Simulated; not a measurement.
# Ni2Bi2Si2O10, r2SCAN: a self-consistent calculation at fixed positions

Program: an electronic-structure code (development build), plane waves with its own PAW datasets. The cell is a known structure type with other elements put in, at an estimated volume. It was generated, and needn't be a real material.

## Input

Lengths are in Å, energies in eV and positions fractional. Keys for the starting density, mixing and convergence are left out.

```yaml
crystal:
  lattice:
    - [6.649947, 0.0, 0.0]
    - [-2.441927, 6.309391, 0.0]
    - [-0.488817, -1.872797, 4.810802]
  atoms:
    - { symbol: Ni, position: [0.3634, 0.7345, 0.8307] }
    - { symbol: Ni, position: [0.6366, 0.2655, 0.1693] }
    - { symbol: Bi, position: [0.23608, 0.96812, 0.40945] }
    - { symbol: Bi, position: [0.76392, 0.03188, 0.59055] }
    - { symbol: Si, position: [0.1864, 0.3875, 0.1578] }
    - { symbol: Si, position: [0.8136, 0.6125, 0.8422] }
    - { symbol: O, position: [0.501, 0.05, 0.77] }
    - { symbol: O, position: [0.499, 0.95, 0.23] }
    - { symbol: O, position: [0.228, 0.628, 0.416] }
    - { symbol: O, position: [0.772, 0.372, 0.584] }
    - { symbol: O, position: [0.235, 0.423, 0.864] }
    - { symbol: O, position: [0.765, 0.577, 0.136] }
    - { symbol: O, position: [0.917, 0.202, 0.084] }
    - { symbol: O, position: [0.083, 0.798, 0.916] }
    - { symbol: O, position: [0.347, 0.275, 0.268] }
    - { symbol: O, position: [0.653, 0.725, 0.732] }
kpoints:
  mp_grid: { grid: [3, 3, 4], shift: [0.5, 0.0, 0.0] }
magnetization:
  spin_polarized: false
scf:
  occupations: { method: gaussian, width: 0.0225 }
  lower_state_search: "off"
hamiltonian:
  pseudopotentials: { kind: paw }
  xc: r2scan
basis:
  ecutwfc: 500
```

## Result

- Free energy: -43477.1260 eV per cell, -2717.3204 eV per atom (its zero depends on the PAW datasets)
- Energy extrapolated to zero smearing: -43477.1241 eV per cell
- Valence electrons: 134
- k-points at the start of the run: 19
- Spin: not polarised

Electrons near each atom are the smooth valence density's integral over a sphere (radii in Å: Ni 1.38, Bi 1.40, Si 1.40, O 0.95). The spheres may overlap, only waves up to 11 Å⁻¹ are summed, and the values aren't ionic charges.

| Atom | Electrons |
|---|---|
| Ni 1 | 17.56 |
| Ni 2 | 17.56 |
| Bi 3 | 12.75 |
| Bi 4 | 12.75 |
| Si 5 | 6.42 |
| Si 6 | 6.42 |
| O 7 | 5.73 |
| O 8 | 5.73 |
| O 9 | 5.80 |
| O 10 | 5.80 |
| O 11 | 5.74 |
| O 12 | 5.74 |
| O 13 | 5.75 |
| O 14 | 5.75 |
| O 15 | 5.79 |
| O 16 | 5.79 |

Long-wave Fourier components of the smooth valence density, as its integral over the cell times exp(-iG·r), in electrons:

| h k l | d, Å | Re | Im |
|---|---|---|---|
| 1 0 0 | 6.037 | -22.5 | 0.00 |
| 0 1 0 | 5.880 | 10.9 | 0.00 |
| 1 -1 0 | 5.485 | -31.0 | 0.00 |
| 0 0 1 | 4.811 | 6.21 | 0.00 |
| 0 1 -1 | 4.638 | 15.1 | 0.00 |
| 1 0 -1 | 4.269 | -6.71 | 0.00 |
| 1 -1 1 | 3.876 | -29.1 | 0.00 |
| 1 1 0 | 3.547 | 17.8 | 0.00 |
| 1 1 -1 | 3.507 | -1.40 | 0.00 |
| 1 -1 -1 | 3.404 | 23.6 | 0.00 |
| 1 0 1 | 3.402 | 0.62 | 0.00 |
| 2 -1 0 | 3.289 | 20.8 | 0.00 |
| 1 -2 0 | 3.213 | 2.72 | 0.00 |
| 0 1 1 | 3.198 | -39.5 | 0.00 |

This state isn't known to be the ground state.
